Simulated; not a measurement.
# Mg2Si2Fe2, PBE0: a self-consistent calculation at fixed positions

Program: an electronic-structure code (development build), plane waves with its own PAW datasets. The cell is a known structure type with other elements put in, then strained and with its atoms displaced. It was generated, and needn't be a real material.

## Input

Lengths are in Å, energies in eV and positions fractional. Keys for the starting density, mixing and convergence are left out.

```yaml
crystal:
  lattice:
    - [2.036919, 3.182895, -0.123428]
    - [-2.001022, 3.162169, -0.012706]
    - [-0.244387, -0.17348, 8.454599]
  atoms:
    - { symbol: Mg, position: [0.981815, 0.009105, 0.010111] }
    - { symbol: Mg, position: [0.01785, 0.977753, 0.509665] }
    - { symbol: Si, position: [0.344834, 0.326497, 0.241644] }
    - { symbol: Si, position: [0.667028, 0.708856, 0.74796] }
    - { symbol: Fe, position: [0.31932, 0.355058, 0.760605] }
    - { symbol: Fe, position: [0.666932, 0.655756, 0.24481] }
kpoints:
  mp_grid: { grid: [3, 4, 1], shift: [0, 0, 0] }
magnetization:
  spin_polarized: false
scf:
  occupations: { method: fermi_dirac, width: 0.0144 }
hamiltonian:
  pseudopotentials: { kind: paw }
  xc: pbe0
basis:
  ecutwfc: 420
```

## Result

The hybrid ran on the mesh above. Its free energy and density were then corrected to a 5×5×2 mesh, by adding the change that a PBE run showed between the two meshes.

- Free energy: -14075.1875 eV per cell, -2345.8646 eV per atom (its zero depends on the PAW datasets)
- Valence electrons: 60
- k-points at the start of the run: 7
- Spin: not polarised

Electrons near each atom are the smooth valence density's integral over a sphere (radii in Å: Mg 1.40, Si 1.40, Fe 1.40). The spheres may overlap, only waves up to 11 Å⁻¹ are summed, and the values aren't ionic charges.

| Atom | Electrons |
|---|---|
| Mg 1 | 8.80 |
| Mg 2 | 8.74 |
| Si 3 | 3.73 |
| Si 4 | 3.64 |
| Fe 5 | 15.99 |
| Fe 6 | 16.04 |

Long-wave Fourier components of the smooth valence density, as its integral over the cell times exp(-iG·r), in electrons:

| h k l | d, Å | Re | Im |
|---|---|---|---|
| 0 0 1 | 8.439 | 1.65 | -0.05 |
| 0 0 2 | 4.220 | -14.9 | -1.45 |
| 1 0 0 | 3.417 | 1.79 | -0.42 |
| 0 1 0 | 3.389 | -0.71 | 1.23 |
| 1 0 -1 | 3.247 | -19.8 | 0.21 |
| 0 1 1 | 3.172 | 16.2 | -2.17 |
| 1 1 0 | 3.170 | 2.36 | 0.72 |
| 0 1 -1 | 3.118 | -17.4 | -1.37 |
| 1 0 1 | 3.093 | 18.3 | 2.20 |
| 1 1 -1 | 3.009 | 18.4 | 1.09 |
| 1 1 1 | 2.928 | -19.3 | 0.08 |
| 0 0 3 | 2.813 | -3.35 | 0.09 |
| 1 0 -2 | 2.751 | 22.4 | 2.23 |
| 0 1 2 | 2.675 | 27.9 | -2.06 |

This state isn't known to be the ground state.
